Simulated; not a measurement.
# Hg4Sc3Ge4, a composed functional: a self-consistent calculation at fixed positions

Program: an electronic-structure code (development build), plane waves with its own PAW datasets. The cell is disordered. It was generated, and needn't be a real material.

## Input

Lengths are in Å, energies in eV and positions fractional. Keys for the starting density, mixing and convergence are left out.

```yaml
crystal:
  lattice:
    - [6.381595, -0.076491, -1.442076]
    - [0.336706, 5.276711, -2.020148]
    - [-0.553403, 1.223957, 6.329014]
  atoms:
    - { symbol: Hg, position: [0.902303, 0.534497, 0.4466] }
    - { symbol: Hg, position: [0.520356, 0.366466, 0.382114] }
    - { symbol: Hg, position: [0.31196, 0.494071, 0.687272] }
    - { symbol: Hg, position: [0.026242, 0.21009, 0.090819] }
    - { symbol: Sc, position: [0.669605, 0.957169, 0.640163] }
    - { symbol: Sc, position: [0.539191, 0.727612, 0.119798] }
    - { symbol: Ge, position: [0.047244, 0.187473, 0.692427] }
    - { symbol: Ge, position: [0.05864, 0.750116, 0.901191] }
    - { symbol: Ge, position: [0.43477, 0.165177, 0.942151] }
    - { symbol: Ge, position: [0.759657, 0.472103, 0.818436] }
    - { symbol: Sc, position: [0.192129, 0.84541, 0.378945] }
kpoints:
  mp_grid: { grid: [3, 3, 3], shift: [0.5, 0.5, 0.0] }
magnetization:
  spin_polarized: false
scf:
  occupations: { method: fermi_dirac }
  lower_state_search: "off"
hamiltonian:
  pseudopotentials: { kind: paw }
  xc: { exchange: rpw86, correlation: vwn5 }
basis:
  ecutwfc: 420
```

## Result

- Free energy: -79938.9368 eV per cell, -7267.1761 eV per atom (its zero depends on the PAW datasets)
- Energy extrapolated to zero smearing: -79938.8276 eV per cell
- Valence electrons: 169
- k-points at the start of the run: 14
- Spin: not polarised

Electrons near each atom are the smooth valence density's integral over a sphere (radii in Å: Hg 1.40, Sc 1.40, Ge 1.40). The spheres may overlap, only waves up to 11 Å⁻¹ are summed, and the values aren't ionic charges.

| Atom | Electrons |
|---|---|
| Hg 1 | 18.91 |
| Hg 2 | 18.81 |
| Hg 3 | 19.01 |
| Hg 4 | 18.83 |
| Sc 5 | 9.58 |
| Sc 6 | 9.55 |
| Ge 7 | 13.27 |
| Ge 8 | 13.11 |
| Ge 9 | 13.06 |
| Ge 10 | 13.22 |
| Sc 11 | 9.55 |

Long-wave Fourier components of the smooth valence density, as its integral over the cell times exp(-iG·r), in electrons:

| h k l | d, Å | Re | Im |
|---|---|---|---|
| 1 0 0 | 6.221 | 10.3 | -5.78 |
| 0 0 1 | 6.102 | -4.70 | 18.4 |
| 0 1 0 | 5.553 | -29.7 | -19.4 |
| 1 0 -1 | 5.154 | 1.07 | -12.7 |
| 0 1 -1 | 4.448 | 19.3 | 0.25 |
| 1 1 0 | 4.311 | 2.87 | -6.27 |
| 1 1 -1 | 4.193 | 12.0 | -7.55 |
| 1 -1 0 | 3.993 | 6.54 | -11.3 |
| 1 0 1 | 3.842 | 7.86 | 0.38 |
| 0 1 1 | 3.834 | 22.8 | -8.83 |
| 1 -1 -1 | 3.466 | 13.4 | 2.64 |
| 1 -1 1 | 3.229 | -5.57 | 4.37 |
| 2 0 -1 | 3.160 | 20.2 | 15.2 |
| 1 0 -2 | 3.113 | 11.6 | 9.62 |

This state isn't known to be the ground state.
